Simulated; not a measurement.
# Sc3NIn, B3LYP: a self-consistent calculation at fixed positions

Program: an electronic-structure code (development build), plane waves with its own PAW datasets. The cell is a crystal's, with a point defect. It was generated, and needn't be a real material.

## Input

Lengths are in Å, energies in eV and positions fractional. Keys for the starting density, mixing and convergence are left out.

```yaml
crystal:
  lattice:
    - [4.317916, -0.140037, 0.08474]
    - [-0.140037, 4.152494, 0.193607]
    - [0.08474, 0.193607, 4.561259]
  atoms:
    - { symbol: Sc, position: [0.974323, 0.962811, 0.025517] }
    - { symbol: "N", position: [0.505119, 0.422449, 0.548681] }
    - { symbol: In, position: [0.420179, 0.494737, 0.024166] }
    - { symbol: Sc, position: [0.035342, 0.510563, 0.495981] }
    - { symbol: Sc, position: [0.545619, 0.975691, 0.437188] }
kpoints:
  mp_grid: { grid: [3, 3, 3], shift: [0, 0, 0] }
magnetization:
  spin_polarized: false
scf:
  occupations: { method: fermi_dirac }
hamiltonian:
  pseudopotentials: { kind: paw }
  xc: b3lyp
basis:
  ecutwfc: 420
```

## Result

The hybrid ran on the mesh above. Its free energy and density were then corrected to a 4×4×4 mesh, by adding the change that a BLYP run showed between the two meshes.

- Free energy: -12421.4569 eV per cell, -2484.2914 eV per atom (its zero depends on the PAW datasets)
- Valence electrons: 51
- k-points at the start of the run: 14
- Spin: not polarised

Electrons near each atom are the smooth valence density's integral over a sphere (radii in Å: Sc 1.40, N 1.02, In 1.40). The spheres may overlap, only waves up to 11 Å⁻¹ are summed, and the values aren't ionic charges.

| Atom | Electrons |
|---|---|
| Sc 1 | 9.77 |
| N 2 | 5.01 |
| In 3 | 11.92 |
| Sc 4 | 9.94 |
| Sc 5 | 10.06 |

Long-wave Fourier components of the smooth valence density, as its integral over the cell times exp(-iG·r), in electrons:

| h k l | d, Å | Re | Im |
|---|---|---|---|
| 0 0 1 | 4.544 | -2.00 | -5.13 |
| 1 0 0 | 4.308 | -4.61 | -2.82 |
| 0 1 0 | 4.133 | -5.52 | 1.31 |
| 0 1 1 | 3.206 | 3.23 | -1.60 |
| 1 0 1 | 3.195 | 2.61 | -1.96 |
| 1 -1 0 | 3.090 | 4.19 | 5.00 |
| 1 0 -1 | 3.062 | 2.09 | -4.19 |
| 0 1 -1 | 2.928 | 0.87 | 4.46 |
| 1 1 0 | 2.885 | 3.05 | 10.2 |
| 1 -1 -1 | 2.601 | 17.0 | -0.11 |
| 1 1 1 | 2.544 | 18.7 | 3.15 |
| 1 -1 1 | 2.512 | 19.8 | 2.04 |
| 1 1 -1 | 2.340 | 15.7 | 0.34 |
| 0 0 2 | 2.272 | 20.6 | -1.19 |

This state isn't known to be the ground state.
